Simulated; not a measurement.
# Ag2La2Ge4, PBEsol with spin-orbit coupling: a self-consistent calculation at fixed positions

Program: an electronic-structure code (development build), plane waves with its own PAW datasets. The cell is a known structure type with other elements put in, at an estimated volume. It was generated, and needn't be a real material.

## Input

Lengths are in Å, energies in eV and positions fractional. Keys for the starting density, mixing and convergence are left out.

```yaml
crystal:
  lattice:
    - [4.029064, 0.0, 0.0]
    - [0.0, 4.029064, 0.0]
    - [0.0, 0.0, 9.970524]
  atoms:
    - { symbol: Ag, position: [0.75, 0.25, 0.0] }
    - { symbol: Ag, position: [0.25, 0.75, 0.0] }
    - { symbol: La, position: [0.25, 0.25, 0.7651] }
    - { symbol: La, position: [0.75, 0.75, 0.2349] }
    - { symbol: Ge, position: [0.25, 0.25, 0.322] }
    - { symbol: Ge, position: [0.75, 0.75, 0.678] }
    - { symbol: Ge, position: [0.75, 0.25, 0.5] }
    - { symbol: Ge, position: [0.25, 0.75, 0.5] }
kpoints:
  mp_grid: { grid: [5, 5, 2], shift: [0.0, 0.0, 0.0] }
magnetization:
  noncollinear: true
  spin_orbit: true
scf:
  occupations: { method: fermi_dirac }
hamiltonian:
  pseudopotentials: { kind: paw_fr }
  xc: pbesol
basis:
  ecutwfc: 420
```

## Result

- Free energy: -44397.5118 eV per cell, -5549.6890 eV per atom (its zero depends on the PAW datasets)
- Energy extrapolated to zero smearing: -44397.4272 eV per cell
- Valence electrons: 116
- k-points at the start of the run: 12
- Spin: spinor wavefunctions, with every site's spin moment under 0.01 μB

Electrons near each atom are the smooth valence density's integral over a sphere (radii in Å: Ag 1.40, La 1.40, Ge 1.40). The spheres may overlap, only waves up to 11 Å⁻¹ are summed, and the values aren't ionic charges.

| Atom | Electrons |
|---|---|
| Ag 1 | 18.11 |
| Ag 2 | 18.11 |
| La 3 | 8.34 |
| La 4 | 8.34 |
| Ge 5 | 13.07 |
| Ge 6 | 13.07 |
| Ge 7 | 12.96 |
| Ge 8 | 12.96 |

Long-wave Fourier components of the smooth valence density, as its integral over the cell times exp(-iG·r), in electrons:

| h k l | d, Å | Re | Im |
|---|---|---|---|
| 0 0 1 | 9.970 | -0.21 | 0.00 |
| 0 0 2 | 4.985 | 27.0 | 0.00 |
| 0 1 1 | 3.736 | -8.49 | 0.00 |
| 0 1 -1 | 3.736 | 8.49 | 0.00 |
| 1 0 1 | 3.736 | -8.49 | 0.00 |
| 1 0 -1 | 3.736 | 8.49 | 0.00 |
| 0 0 3 | 3.324 | 24.1 | 0.00 |
| 0 1 2 | 3.134 | 17.1 | 0.00 |
| 0 1 -2 | 3.134 | -17.1 | 0.00 |
| 1 0 2 | 3.134 | 17.1 | 0.00 |
| 1 0 -2 | 3.134 | -17.1 | 0.00 |
| 1 1 0 | 2.849 | 17.0 | 0.00 |
| 1 -1 0 | 2.849 | -17.0 | 0.00 |
| 1 1 1 | 2.739 | 12.4 | 0.00 |

This state isn't known to be the ground state.
